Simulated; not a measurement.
# Bi2Ni2, a composed functional: a self-consistent calculation at fixed positions

Program: an electronic-structure code (development build), plane waves with its own PAW datasets. The cell is a known structure type with other elements put in, at an estimated volume. It was generated, and needn't be a real material.

## Input

Lengths are in Å, energies in eV and positions fractional. Keys for the starting density, mixing and convergence are left out.

```yaml
crystal:
  lattice:
    - [4.0390907, 0.0, 0.0]
    - [0.0, 4.0390907, 0.0]
    - [0.0, 0.0, 5.11006213]
  atoms:
    - { symbol: Bi, position: [0.25, 0.25, 0.237] }
    - { symbol: Bi, position: [0.75, 0.75, 0.763] }
    - { symbol: Ni, position: [0.75, 0.25, 0.0], spin: 2.0 }
    - { symbol: Ni, position: [0.25, 0.75, 0.0], spin: 2.0 }
kpoints:
  mp_grid: { grid: [3, 3, 2], shift: [0, 0, 0] }
magnetization:
  spin_polarized: true
scf:
  occupations: { method: fermi_dirac }
hamiltonian:
  pseudopotentials: { kind: paw }
  xc:
    exchange: hjs_pbesol
    correlation: pbesol
    exx: { coeff: 0.165, omega: 0.245 }
basis:
  ecutwfc: 420
```

## Result

The hybrid ran on the mesh above. Its free energy and density were then corrected to a 5×5×4 mesh, by adding the change that a PBEsol run showed between the two meshes.

- Free energy: -36159.3695 eV per cell, -9039.8424 eV per atom (its zero depends on the PAW datasets)
- Valence electrons: 66
- k-points at the start of the run: 6
- Spin: collinear, with every site's spin moment under 0.01 μB

Electrons near each atom are the smooth valence density's integral over a sphere (radii in Å: Bi 1.40, Ni 1.38). The spheres may overlap, only waves up to 11 Å⁻¹ are summed, and the values aren't ionic charges.

| Atom | Electrons |
|---|---|
| Bi 1 | 13.21 |
| Bi 2 | 13.21 |
| Ni 3 | 18.33 |
| Ni 4 | 18.33 |

Long-wave Fourier components of the smooth valence density, as its integral over the cell times exp(-iG·r), in electrons:

| h k l | d, Å | Re | Im |
|---|---|---|---|
| 0 0 1 | 5.110 | 34.4 | 0.00 |
| 0 1 1 | 3.169 | -16.6 | 0.00 |
| 0 1 -1 | 3.169 | 16.6 | 0.00 |
| 1 0 1 | 3.169 | -16.6 | 0.00 |
| 1 0 -1 | 3.169 | 16.6 | 0.00 |
| 1 1 0 | 2.856 | 11.8 | 0.00 |
| 1 -1 0 | 2.856 | -11.8 | 0.00 |
| 0 0 2 | 2.555 | 12.2 | 0.00 |
| 1 1 1 | 2.493 | 23.7 | 0.00 |
| 1 1 -1 | 2.493 | 23.7 | 0.00 |
| 1 -1 1 | 2.493 | -23.7 | 0.00 |
| 1 -1 -1 | 2.493 | -23.7 | 0.00 |
| 0 1 2 | 2.159 | -1.63 | 0.00 |
| 0 1 -2 | 2.159 | 1.63 | 0.00 |

This state isn't known to be the ground state.
